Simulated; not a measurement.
# EuO, PBE +U: a self-consistent calculation at fixed positions

Program: an electronic-structure code (development build), plane waves with its own PAW datasets. The cell is a known structure type with other elements put in, at an estimated volume. It was generated, and needn't be a real material.

## Input

Lengths are in Å, energies in eV and positions fractional. Keys for the starting density, mixing and convergence are left out.

```yaml
crystal:
  lattice:
    - [0.0, 2.55329432, 2.55329432]
    - [2.55329432, 0.0, 2.55329432]
    - [2.55329432, 2.55329432, 0.0]
  atoms:
    - { symbol: Eu, position: [0.0, 0.0, 0.0], spin: 7.0 }
    - { symbol: O, position: [0.5, 0.5, 0.5] }
kpoints:
  mp_grid: { grid: [6, 6, 6], shift: [0.0, 0.0, 0.0] }
magnetization:
  spin_polarized: true
scf:
  occupations: { method: fermi_dirac }
hamiltonian:
  pseudopotentials: { kind: paw }
  xc: pbe
  hubbard:
    projectors: all-electron-ortho-atomic
    sites: [{ species: Eu, l: f, u_eff: 6.35 }]
basis:
  ecutwfc: 420
```

## Result

- Free energy: -9336.4901 eV per cell, -4668.2451 eV per atom (its zero depends on the PAW datasets)
- Energy extrapolated to zero smearing: -9336.4881 eV per cell
- Valence electrons: 23
- k-points at the start of the run: 16
- Spin: collinear
- Total spin moment of the cell: about 7.0 μB

Electrons near each atom are the smooth valence density's integral over a sphere (radii in Å: Eu 1.40, O 0.95). The spheres may overlap, only waves up to 11 Å⁻¹ are summed, and the values aren't ionic charges. The spin moments are the program's own, from other spheres that don't overlap.

| Atom | Electrons | Spin moment, μB |
|---|---|---|
| Eu 1 | 14.96 | 6.76 |
| O 2 | 5.63 | -0.08 |

Eigenvalues of the Hubbard occupation matrices (spin up; spin down):

- Eu 1 4f: 0.99 0.99 0.99 0.99 0.99 0.99 0.99; 0.00 0.00 0.00 0.00 0.00 0.00 0.00

Long-wave Fourier components of the smooth valence density, as its integral over the cell times exp(-iG·r), in electrons:

| h k l | d, Å | Re | Im |
|---|---|---|---|
| 0 1 0 | 2.948 | 5.19 | 0.00 |
| 1 0 0 | 2.948 | 5.19 | 0.00 |
| 1 1 1 | 2.948 | 5.19 | 0.00 |
| 0 0 1 | 2.948 | 5.19 | 0.00 |
| 0 1 1 | 2.553 | 12.5 | 0.00 |
| 1 0 1 | 2.553 | 12.5 | 0.00 |
| 1 1 0 | 2.553 | 12.5 | 0.00 |
| 1 -1 0 | 1.806 | 7.57 | 0.00 |
| 0 1 -1 | 1.806 | 7.57 | 0.00 |
| 1 0 -1 | 1.806 | 7.57 | 0.00 |
| 1 2 1 | 1.806 | 7.57 | 0.00 |
| 2 1 1 | 1.806 | 7.57 | 0.00 |
| 1 1 2 | 1.806 | 7.57 | 0.00 |
| 0 1 2 | 1.540 | 1.71 | 0.00 |

This state isn't known to be the ground state.
